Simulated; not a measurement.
# Hf2Si2S2, PBE: a self-consistent calculation at fixed positions

Program: an electronic-structure code (development build), plane waves with its own PAW datasets. The cell is a known structure type with other elements put in, at an estimated volume. It was generated, and needn't be a real material.

## Input

Lengths are in Å, energies in eV and positions fractional. Keys for the starting density, mixing and convergence are left out.

```yaml
crystal:
  lattice:
    - [3.505042, 0.0, 0.0]
    - [0.0, 3.505042, 0.0]
    - [0.0, 0.0, 8.033595]
  atoms:
    - { symbol: Hf, position: [0.0, 0.5, 0.259] }
    - { symbol: Hf, position: [0.5, 0.0, 0.741] }
    - { symbol: Si, position: [0.0, 0.0, 0.0] }
    - { symbol: Si, position: [0.5, 0.5, 0.0] }
    - { symbol: S, position: [0.0, 0.5, 0.615] }
    - { symbol: S, position: [0.5, 0.0, 0.385] }
kpoints:
  mp_grid: { grid: [5, 5, 3], shift: [0.5, 0.5, 0.5] }
magnetization:
  spin_polarized: false
scf:
  occupations: { method: fermi_dirac }
  lower_state_search: "off"
hamiltonian:
  pseudopotentials: { kind: paw }
  xc: pbe
basis:
  ecutwfc: 420
```

## Result

- Free energy: -34525.1414 eV per cell, -5754.1902 eV per atom (its zero depends on the PAW datasets)
- Energy extrapolated to zero smearing: -34525.1172 eV per cell
- Valence electrons: 72
- k-points at the start of the run: 12
- Spin: not polarised

Electrons near each atom are the smooth valence density's integral over a sphere (radii in Å: Hf 1.40, Si 1.40, S 1.32). The spheres may overlap, only waves up to 11 Å⁻¹ are summed, and the values aren't ionic charges.

| Atom | Electrons |
|---|---|
| Hf 1 | 24.08 |
| Hf 2 | 24.08 |
| Si 3 | 3.79 |
| Si 4 | 3.79 |
| S 5 | 5.46 |
| S 6 | 5.46 |

Long-wave Fourier components of the smooth valence density, as its integral over the cell times exp(-iG·r), in electrons:

| h k l | d, Å | Re | Im |
|---|---|---|---|
| 0 0 1 | 8.034 | -3.99 | 0.00 |
| 0 0 2 | 4.017 | -35.5 | 0.00 |
| 0 1 1 | 3.213 | 0.00 | 32.4 |
| 0 1 -1 | 3.213 | 0.00 | -32.4 |
| 1 0 1 | 3.213 | 0.00 | -32.4 |
| 1 0 -1 | 3.213 | 0.00 | 32.4 |
| 0 0 3 | 2.678 | 9.04 | 0.00 |
| 0 1 2 | 2.641 | 0.00 | 0.61 |
| 0 1 -2 | 2.641 | 0.00 | -0.61 |
| 1 0 2 | 2.641 | 0.00 | -0.61 |
| 1 0 -2 | 2.641 | 0.00 | 0.61 |
| 1 1 0 | 2.478 | -32.5 | 0.00 |
| 1 -1 0 | 2.478 | -32.5 | 0.00 |
| 1 1 1 | 2.368 | 4.78 | 0.00 |

This state isn't known to be the ground state.
